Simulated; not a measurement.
# NC2OH, PBE: a self-consistent calculation at fixed positions

Program: an electronic-structure code (development build), plane waves with its own PAW datasets. The system is an isolated atom, molecule or cluster in a periodic box.

## Input

Lengths are in Å, energies in eV and positions fractional. Keys for the starting density, mixing and convergence are left out.

```yaml
crystal:
  lattice:
    - [14.640298, 0.0, 0.0]
    - [0.0, 11.715284, 0.0]
    - [0.0, 0.0, 11.106805]
  atoms:
    - { symbol: "N", position: [0.601776268, 0.494924612, 0.469116457] }
    - { symbol: C, position: [0.52322207, 0.51476282, 0.488514403] }
    - { symbol: C, position: [0.438997412, 0.538205916, 0.521928826] }
    - { symbol: O, position: [0.35589338, 0.555248911, 0.529619722] }
    - { symbol: H, position: [0.64410662, 0.444751089, 0.530883543] }
kpoints:
  mp_grid: { grid: [1, 1, 1], shift: [0.0, 0.0, 0.0] }
magnetization:
  spin_polarized: false
scf:
  occupations: { method: fermi_dirac }
  lower_state_search: "off"
hamiltonian:
  pseudopotentials: { kind: paw }
  xc: pbe
basis:
  ecutwfc: 420
```

## Result

- Free energy: -1464.6707 eV per cell, -292.9341 eV per atom (its zero depends on the PAW datasets)
- Energy extrapolated to zero smearing: -1464.6037 eV per cell
- Valence electrons: 20
- k-points at the start of the run: 1
- Spin: not polarised

Electrons near each atom are the smooth valence density's integral over a sphere (radii in Å: N 1.02, C 1.06, O 0.95, H 0.66). The spheres may overlap, only waves up to 11 Å⁻¹ are summed, and the values aren't ionic charges.

| Atom | Electrons |
|---|---|
| N 1 | 5.42 |
| C 2 | 5.03 |
| C 3 | 4.93 |
| O 4 | 5.81 |
| H 5 | 0.81 |

Long-wave Fourier components of the smooth valence density, as its integral over the cell times exp(-iG·r), in electrons:

| h k l | d, Å | Re | Im |
|---|---|---|---|
| 1 0 0 | 14.640 | -15.6 | -1.96 |
| 0 1 0 | 11.715 | -18.8 | 2.88 |
| 0 0 1 | 11.107 | -19.0 | 0.49 |
| 1 1 0 | 9.147 | 16.9 | -0.46 |
| 1 -1 0 | 9.147 | 12.6 | 3.73 |
| 1 0 1 | 8.849 | 16.4 | 1.72 |
| 1 0 -1 | 8.849 | 13.2 | 2.08 |
| 0 1 1 | 8.060 | 17.5 | -3.14 |
| 0 1 -1 | 8.060 | 18.3 | -2.35 |
| 2 0 0 | 7.320 | 5.70 | 1.65 |
| 1 1 1 | 7.061 | -17.3 | 0.88 |
| 1 1 -1 | 7.061 | -14.9 | -0.06 |
| 1 -1 1 | 7.061 | -13.7 | -3.80 |
| 1 -1 -1 | 7.061 | -10.2 | -3.36 |

This state isn't known to be the ground state.
